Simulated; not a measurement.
# Cs2Pd2I6, PBE +U: a self-consistent calculation at fixed positions

Program: an electronic-structure code (development build), plane waves with its own PAW datasets. The cell is a known structure type with other elements put in, at an estimated volume. It was generated, and needn't be a real material.

## Input

Lengths are in Å, energies in eV and positions fractional. Keys for the starting density, mixing and convergence are left out.

```yaml
crystal:
  lattice:
    - [8.102467, 0.0, 0.0]
    - [-4.051234, 7.016945, 0.0]
    - [0.0, 0.0, 6.787826]
  atoms:
    - { symbol: Cs, position: [0.3333, 0.6667, 0.75] }
    - { symbol: Cs, position: [0.6666, 0.3333, 0.25] }
    - { symbol: Pd, position: [0.0, 0.0, 0.0] }
    - { symbol: Pd, position: [0.0, 0.0, 0.5] }
    - { symbol: I, position: [0.15948, 0.31895, 0.25] }
    - { symbol: I, position: [0.84053, 0.15948, 0.75] }
    - { symbol: I, position: [0.68105, 0.84053, 0.25] }
    - { symbol: I, position: [0.84052, 0.68105, 0.75] }
    - { symbol: I, position: [0.15947, 0.84052, 0.25] }
    - { symbol: I, position: [0.31895, 0.15947, 0.75] }
kpoints:
  mp_grid: { grid: [3, 3, 3], shift: [0.0, 0.0, 0.5] }
magnetization:
  spin_polarized: false
scf:
  occupations: { method: fermi_dirac }
  lower_state_search: "off"
hamiltonian:
  pseudopotentials: { kind: paw }
  xc: pbe
  hubbard:
    projectors: all-electron-ortho-atomic
    sites: [{ species: I, l: p, u_eff: 3.44 }]
basis:
  ecutwfc: 420
```

## Result

- Free energy: -70366.9732 eV per cell, -7036.6973 eV per atom (its zero depends on the PAW datasets)
- Energy extrapolated to zero smearing: -70366.8523 eV per cell
- Valence electrons: 156
- k-points at the start of the run: 8
- Spin: not polarised

Electrons near each atom are the smooth valence density's integral over a sphere (radii in Å: Cs 1.40, Pd 1.40, I 1.40). The spheres may overlap, only waves up to 11 Å⁻¹ are summed, and the values aren't ionic charges.

| Atom | Electrons |
|---|---|
| Cs 1 | 6.68 |
| Cs 2 | 6.68 |
| Pd 3 | 17.08 |
| Pd 4 | 17.08 |
| I 5 | 15.14 |
| I 6 | 15.14 |
| I 7 | 15.14 |
| I 8 | 15.14 |
| I 9 | 15.14 |
| I 10 | 15.14 |

Eigenvalues of the Hubbard occupation matrices (for one spin):

- I 5 5p: 0.83 0.95 0.98
- I 6 5p: 0.83 0.95 0.98
- I 7 5p: 0.83 0.95 0.98
- I 8 5p: 0.83 0.95 0.98
- I 9 5p: 0.83 0.95 0.98
- I 10 5p: 0.83 0.95 0.98

Long-wave Fourier components of the smooth valence density, as its integral over the cell times exp(-iG·r), in electrons:

| h k l | d, Å | Re | Im |
|---|---|---|---|
| 0 1 0 | 7.017 | 45.9 | 0.00 |
| 1 0 0 | 7.017 | 45.9 | 0.00 |
| 1 -1 0 | 7.017 | 45.9 | 0.00 |
| 0 1 1 | 4.879 | 11.5 | 0.00 |
| 0 1 -1 | 4.879 | -11.5 | 0.00 |
| 1 0 1 | 4.879 | -11.5 | 0.00 |
| 1 0 -1 | 4.879 | 11.5 | 0.00 |
| 1 -1 1 | 4.879 | 11.5 | 0.00 |
| 1 -1 -1 | 4.879 | -11.5 | 0.00 |
| 1 -2 0 | 4.051 | 12.3 | 0.00 |
| 1 1 0 | 4.051 | 12.3 | 0.00 |
| 2 -1 0 | 4.051 | 12.3 | 0.01 |
| 0 2 0 | 3.509 | -12.2 | 0.00 |
| 2 0 0 | 3.509 | -12.2 | 0.00 |

This state isn't known to be the ground state.
